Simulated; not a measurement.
# Lu2Fe4O8, PBE +U: a self-consistent calculation at fixed positions

Program: an electronic-structure code (development build), plane waves with its own PAW datasets. The cell is strained, with displaced atoms. It was generated, and needn't be a real material.

## Input

Lengths are in Å, energies in eV and positions fractional. Keys for the starting density, mixing and convergence are left out.

```yaml
crystal:
  lattice:
    - [5.314449, 3.045619, -0.042497]
    - [-1.667617, 2.865718, -0.093187]
    - [0.010142, -2.168161, 8.981088]
  atoms:
    - { symbol: Lu, position: [0.982153, 0.968995, 0.994068] }
    - { symbol: Lu, position: [0.500489, 0.473268, 0.019251] }
    - { symbol: Fe, position: [0.106659, 0.31752, 0.628391], spin: 4.0 }
    - { symbol: Fe, position: [0.589182, 0.801934, 0.636712], spin: -4.0 }
    - { symbol: Fe, position: [0.387337, 0.161877, 0.356379], spin: 4.0 }
    - { symbol: Fe, position: [0.906993, 0.699575, 0.362747], spin: -4.0 }
    - { symbol: O, position: [0.10123, 0.201199, 0.383692] }
    - { symbol: O, position: [0.549557, 0.750482, 0.385129] }
    - { symbol: O, position: [0.461471, 0.285346, 0.623783] }
    - { symbol: O, position: [0.92443, 0.780757, 0.609309] }
    - { symbol: O, position: [0.152022, 0.477189, 0.900779] }
    - { symbol: O, position: [0.646922, 0.901007, 0.872448] }
    - { symbol: O, position: [0.361324, 0.050782, 0.129918] }
    - { symbol: O, position: [0.859485, 0.530539, 0.121634] }
kpoints:
  mp_grid: { grid: [3, 6, 2], shift: [0.5, 0.0, 0.0] }
magnetization:
  spin_polarized: true
scf:
  occupations: { method: fermi_dirac }
hamiltonian:
  pseudopotentials: { kind: paw }
  xc: pbe
  hubbard:
    projectors: all-electron-ortho-atomic
    sites: [{ species: Fe, l: d, u_eff: 5.99 }]
basis:
  ecutwfc: 420
```

## Result

- Free energy: -51924.2770 eV per cell, -3708.8769 eV per atom (its zero depends on the PAW datasets)
- Energy extrapolated to zero smearing: -51924.2763 eV per cell
- Valence electrons: 162
- k-points at the start of the run: 20
- Spin: collinear
- Total spin moment of the cell: about 0.0 μB

Electrons near each atom are the smooth valence density's integral over a sphere (radii in Å: Lu 1.40, Fe 1.40, O 0.95). The spheres may overlap, only waves up to 11 Å⁻¹ are summed, and the values aren't ionic charges. The spin moments are the program's own, from other spheres that don't overlap.

| Atom | Electrons | Spin moment, μB |
|---|---|---|
| Lu 1 | 23.26 | 0.00 |
| Lu 2 | 23.09 | 0.00 |
| Fe 3 | 15.36 | 3.28 |
| Fe 4 | 15.81 | -3.73 |
| Fe 5 | 16.21 | 3.60 |
| Fe 6 | 15.31 | -3.34 |
| O 7 | 5.79 | 0.11 |
| O 8 | 5.76 | 0.13 |
| O 9 | 5.80 | -0.16 |
| O 10 | 5.71 | -0.04 |
| O 11 | 5.73 | 0.01 |
| O 12 | 5.68 | -0.12 |
| O 13 | 5.75 | 0.11 |
| O 14 | 5.73 | -0.02 |

Long-wave Fourier components of the smooth valence density, as its integral over the cell times exp(-iG·r), in electrons:

| h k l | d, Å | Re | Im |
|---|---|---|---|
| 0 0 1 | 8.917 | 7.18 | -3.58 |
| 1 0 0 | 6.075 | -1.19 | -0.60 |
| 1 0 -1 | 5.348 | 3.11 | 2.64 |
| 1 0 1 | 4.747 | -2.88 | 5.15 |
| 0 0 2 | 4.458 | 36.7 | -3.92 |
| 1 0 -2 | 3.835 | 2.04 | -5.68 |
| 1 0 2 | 3.394 | 6.04 | 8.50 |
| 0 1 -1 | 3.288 | -1.04 | 1.21 |
| 0 1 0 | 3.225 | 1.46 | 3.74 |
| 2 0 0 | 3.038 | 55.3 | 3.21 |
| 2 0 -1 | 2.994 | -22.5 | 4.97 |
| 0 0 3 | 2.972 | 69.5 | -0.53 |
| 0 1 -2 | 2.962 | 2.70 | -9.02 |
| 1 1 -1 | 2.905 | 50.8 | 7.76 |

This state isn't known to be the ground state.
